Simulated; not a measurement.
# RbF3Co, LDA with spin-orbit coupling: a self-consistent calculation at fixed positions

Program: an electronic-structure code (development build), plane waves with its own PAW datasets. The cell is a known structure type with other elements put in, then strained and with its atoms displaced. It was generated, and needn't be a real material.

## Input

Lengths are in Å, energies in eV and positions fractional. Keys for the starting density, mixing and convergence are left out.

```yaml
crystal:
  lattice:
    - [4.22113, -0.009432, 0.037328]
    - [-0.009432, 4.223601, 0.059727]
    - [0.037328, 0.059727, 4.165091]
  atoms:
    - { symbol: Rb, position: [0.014293, 0.997663, 0.994189] }
    - { symbol: F, position: [0.000417, 0.509957, 0.487614] }
    - { symbol: F, position: [0.511635, 0.004387, 0.496866] }
    - { symbol: F, position: [0.495166, 0.509751, 0.006128] }
    - { symbol: Co, position: [0.493233, 0.498852, 0.504573], spin: 3, spin_axis: [-0.37892, 0.91189, -0.15773] }
kpoints:
  mp_grid: { grid: [4, 4, 4], shift: [0.5, 0.5, 0.5] }
magnetization:
  noncollinear: true
  spin_orbit: true
scf:
  occupations: { method: gaussian, width: 0.1363 }
hamiltonian:
  pseudopotentials: { kind: paw_fr }
  xc: lda
basis:
  ecutwfc: 420
```

## Result

- Free energy: -10617.4460 eV per cell, -2123.4892 eV per atom (its zero depends on the PAW datasets)
- Energy extrapolated to zero smearing: -10617.4181 eV per cell
- Valence electrons: 47
- k-points at the start of the run: 64
- Spin: spinor wavefunctions
- Total spin moment of the cell: about (0.6, 1.1, 2.7) μB

Electrons near each atom are the smooth valence density's integral over a sphere (radii in Å: Rb 1.40, F 0.96, Co 1.39). The spheres may overlap, only waves up to 11 Å⁻¹ are summed, and the values aren't ionic charges. The spin moments are the program's own, under a smooth weight round each atom that overlaps its neighbours', so an atom can show some of a neighbour's spin and they needn't add up to the total.

| Atom | Electrons | Spin moment (x, y, z), μB |
|---|---|---|
| Rb 1 | 7.46 | 0.00, 0.00, 0.00 |
| F 2 | 6.66 | 0.04, 0.07, 0.18 |
| F 3 | 6.66 | 0.04, 0.07, 0.18 |
| F 4 | 6.66 | 0.04, 0.08, 0.20 |
| Co 5 | 16.21 | 0.52, 0.95, 2.35 |

Long-wave Fourier components of the smooth valence density, as its integral over the cell times exp(-iG·r), in electrons:

| h k l | d, Å | Re | Im |
|---|---|---|---|
| 0 1 0 | 4.222 | -14.5 | 0.58 |
| 1 0 0 | 4.221 | -14.5 | -0.88 |
| 0 0 1 | 4.163 | -14.5 | -0.23 |
| 0 1 1 | 3.008 | 11.1 | 0.62 |
| 1 -1 0 | 2.992 | 11.0 | 0.43 |
| 1 0 1 | 2.991 | 11.0 | -0.71 |
| 1 1 0 | 2.978 | 11.0 | 1.05 |
| 1 0 -1 | 2.938 | 10.8 | -0.07 |
| 0 1 -1 | 2.923 | 10.8 | -0.02 |
| 1 1 1 | 2.461 | 6.30 | -1.02 |
| 1 -1 -1 | 2.438 | 6.18 | -0.91 |
| 1 -1 1 | 2.421 | 6.10 | 0.51 |
| 1 1 -1 | 2.385 | 5.94 | -2.38 |
| 0 2 0 | 2.111 | 24.6 | -1.06 |

This state isn't known to be the ground state.
